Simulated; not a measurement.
# Te4Au2Cl2, a composed functional: a self-consistent calculation at fixed positions

Program: an electronic-structure code (development build), plane waves with its own PAW datasets. The cell matches entry 1510090 of the Crystallography Open Database, at 1.046 times its volume per atom.

## Input

Lengths are in Å, energies in eV and positions fractional. Keys for the starting density, mixing and convergence are left out.

```yaml
crystal:
  lattice:
    - [2.04068531, 6.02408274, 0.0]
    - [2.04068531, -6.02408274, 0.0]
    - [0.0, 0.0, -8.90693146]
  atoms:
    - { symbol: Te, position: [0.61077, 0.38923, 0.94839] }
    - { symbol: Te, position: [0.38923, 0.61077, 0.44839] }
    - { symbol: Te, position: [0.38923, 0.61077, 0.05161] }
    - { symbol: Te, position: [0.61077, 0.38923, 0.55161] }
    - { symbol: Au, position: [0.08659, 0.91341, 0.75] }
    - { symbol: Au, position: [0.91341, 0.08659, 0.25] }
    - { symbol: Cl, position: [0.8391, 0.1609, 0.75] }
    - { symbol: Cl, position: [0.1609, 0.8391, 0.25] }
kpoints:
  mp_grid: { grid: [5, 5, 2], shift: [0.0, 0.0, 0.5] }
magnetization:
  spin_polarized: false
scf:
  occupations: { method: fermi_dirac }
  lower_state_search: "off"
hamiltonian:
  pseudopotentials: { kind: paw }
  xc: { exchange: r2scan, correlation: pbe }
basis:
  ecutwfc: 500
```

## Result

- Free energy: -56470.5682 eV per cell, -7058.8210 eV per atom (its zero depends on the PAW datasets)
- Energy extrapolated to zero smearing: -56470.5637 eV per cell
- Valence electrons: 116
- k-points at the start of the run: 9
- Spin: not polarised

Electrons near each atom are the smooth valence density's integral over a sphere (radii in Å: Te 1.40, Au 1.40, Cl 1.28). The spheres may overlap, only waves up to 11 Å⁻¹ are summed, and the values aren't ionic charges.

| Atom | Electrons |
|---|---|
| Te 1 | 13.99 |
| Te 2 | 13.99 |
| Te 3 | 13.99 |
| Te 4 | 13.99 |
| Au 5 | 17.86 |
| Au 6 | 17.86 |
| Cl 7 | 6.18 |
| Cl 8 | 6.18 |

Long-wave Fourier components of the smooth valence density, as its integral over the cell times exp(-iG·r), in electrons:

| h k l | d, Å | Re | Im |
|---|---|---|---|
| 1 -1 0 | 6.024 | 19.8 | 0.00 |
| 1 -1 1 | 4.990 | 33.7 | 0.00 |
| 1 -1 -1 | 4.990 | -33.7 | 0.00 |
| 0 0 2 | 4.454 | -2.04 | 0.00 |
| 0 1 0 | 3.866 | -5.43 | 0.00 |
| 1 0 0 | 3.866 | -5.43 | 0.00 |
| 1 -1 2 | 3.581 | -2.52 | 0.00 |
| 1 -1 -2 | 3.581 | -2.52 | 0.00 |
| 0 1 1 | 3.546 | 2.11 | 0.00 |
| 0 1 -1 | 3.546 | -2.11 | 0.00 |
| 1 0 1 | 3.546 | -2.11 | 0.00 |
| 1 0 -1 | 3.546 | 2.11 | 0.00 |
| 2 -2 0 | 3.012 | -52.9 | 0.00 |
| 0 1 2 | 2.919 | -45.4 | 0.00 |

This state isn't known to be the ground state.
